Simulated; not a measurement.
# LuB2Co3, PBE with spin-orbit coupling: a self-consistent calculation at fixed positions

Program: an electronic-structure code (development build), plane waves with its own PAW datasets. The cell is strained, with displaced atoms. It was generated, and needn't be a real material.

## Input

Lengths are in Å, energies in eV and positions fractional. Keys for the starting density, mixing and convergence are left out.

```yaml
crystal:
  lattice:
    - [4.895823, 0.015211, 0.013951]
    - [-2.434738, 4.191816, 0.004742]
    - [0.008539, 0.008281, 2.991]
  atoms:
    - { symbol: Lu, position: [0.065585, 0.9462, 0.983852] }
    - { symbol: B, position: [0.318543, 0.624007, 0.97543] }
    - { symbol: B, position: [0.683425, 0.346844, 0.008527] }
    - { symbol: Co, position: [0.456898, 0.949825, 0.463644] }
    - { symbol: Co, position: [0.480427, 0.480148, 0.553184] }
    - { symbol: Co, position: [0.012326, 0.50471, 0.485674] }
kpoints:
  mp_grid: { grid: [4, 4, 6], shift: [0.0, 0.5, 0.0] }
magnetization:
  noncollinear: true
  spin_orbit: true
scf:
  occupations: { method: methfessel_paxton, width: 0.1558 }
hamiltonian:
  pseudopotentials: { kind: paw_fr }
  xc: pbe
basis:
  ecutwfc: 420
```

## Result

- Free energy: -30441.3793 eV per cell, -5073.5632 eV per atom (its zero depends on the PAW datasets)
- Energy extrapolated to zero smearing: -30441.3787 eV per cell
- Valence electrons: 82
- k-points at the start of the run: 48
- Spin: spinor wavefunctions, with every site's spin moment under 0.01 μB

Electrons near each atom are the smooth valence density's integral over a sphere (radii in Å: Lu 1.40, B 1.15, Co 1.39). The spheres may overlap, only waves up to 11 Å⁻¹ are summed, and the values aren't ionic charges.

| Atom | Electrons |
|---|---|
| Lu 1 | 23.53 |
| B 2 | 3.55 |
| B 3 | 3.08 |
| Co 4 | 17.72 |
| Co 5 | 17.73 |
| Co 6 | 17.92 |

Long-wave Fourier components of the smooth valence density, as its integral over the cell times exp(-iG·r), in electrons:

| h k l | d, Å | Re | Im |
|---|---|---|---|
| 1 0 0 | 4.241 | 3.03 | -15.0 |
| 1 -1 0 | 4.218 | -1.39 | -12.4 |
| 0 1 0 | 4.199 | 1.44 | 9.65 |
| 0 0 1 | 2.991 | -16.9 | 2.07 |
| 1 0 1 | 2.453 | 23.3 | -1.77 |
| 2 -1 0 | 2.448 | -3.58 | -11.4 |
| 0 1 1 | 2.443 | 24.7 | -1.31 |
| 1 -1 1 | 2.442 | 22.5 | -2.69 |
| 1 -1 -1 | 2.437 | 20.5 | -19.4 |
| 1 1 0 | 2.437 | 7.07 | -3.24 |
| 1 0 -1 | 2.435 | 22.2 | 0.02 |
| 0 1 -1 | 2.430 | 23.4 | 6.14 |
| 1 -2 0 | 2.424 | -1.78 | -8.36 |
| 2 0 0 | 2.120 | 36.3 | -3.59 |

This state isn't known to be the ground state.
